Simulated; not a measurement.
# SH4O, PBE: a self-consistent calculation at fixed positions

Program: an electronic-structure code (development build), plane waves with its own PAW datasets. The system is an isolated atom, molecule or cluster in a periodic box.

## Input

Lengths are in Å, energies in eV and positions fractional. Keys for the starting density, mixing and convergence are left out.

```yaml
crystal:
  lattice:
    - [12.107195, 0.0, 0.0]
    - [0.0, 12.107195, 0.0]
    - [0.0, 0.0, 12.107195]
  atoms:
    - { symbol: S, position: [0.5, 0.5, 0.5] }
    - { symbol: H, position: [0.596294872, 0.5, 0.539559553] }
    - { symbol: H, position: [0.451852564, 0.583393806, 0.539559553] }
    - { symbol: O, position: [0.436678906, 0.390324647, 0.55202674] }
    - { symbol: H, position: [0.426624465, 0.372909846, 0.629579761] }
    - { symbol: H, position: [0.402268699, 0.330724422, 0.511007369] }
kpoints:
  mp_grid: { grid: [1, 1, 1], shift: [0.0, 0.0, 0.0] }
magnetization:
  spin_polarized: false
scf:
  occupations: { method: fermi_dirac }
  lower_state_search: "off"
hamiltonian:
  pseudopotentials: { kind: paw }
  xc: pbe
basis:
  ecutwfc: 420
```

## Result

- Free energy: -1527.3299 eV per cell, -254.5550 eV per atom (its zero depends on the PAW datasets)
- Energy extrapolated to zero smearing: -1527.3297 eV per cell
- Valence electrons: 16
- k-points at the start of the run: 1
- Spin: not polarised

Electrons near each atom are the smooth valence density's integral over a sphere (radii in Å: S 1.32, H 0.66, O 0.95). The spheres may overlap, only waves up to 11 Å⁻¹ are summed, and the values aren't ionic charges.

| Atom | Electrons |
|---|---|
| S 1 | 6.46 |
| H 2 | 0.84 |
| H 3 | 0.84 |
| O 4 | 6.15 |
| H 5 | 1.03 |
| H 6 | 1.03 |

Long-wave Fourier components of the smooth valence density, as its integral over the cell times exp(-iG·r), in electrons:

| h k l | d, Å | Re | Im |
|---|---|---|---|
| 0 0 1 | 12.107 | -14.7 | 3.03 |
| 0 1 0 | 12.107 | -13.1 | -4.74 |
| 1 0 0 | 12.107 | -14.5 | -2.97 |
| 0 1 1 | 8.561 | 13.8 | 1.96 |
| 0 1 -1 | 8.561 | 10.5 | 6.46 |
| 1 0 1 | 8.561 | 14.3 | -0.03 |
| 1 0 -1 | 8.561 | 12.3 | 5.31 |
| 1 1 0 | 8.561 | 9.84 | 6.07 |
| 1 -1 0 | 8.561 | 14.0 | -2.16 |
| 1 1 1 | 6.990 | -11.3 | -4.07 |
| 1 1 -1 | 6.990 | -7.03 | -6.75 |
| 1 -1 1 | 6.990 | -12.2 | 4.57 |
| 1 -1 -1 | 6.990 | -13.7 | -0.71 |
| 0 0 2 | 6.054 | 11.5 | -5.00 |

This state isn't known to be the ground state.
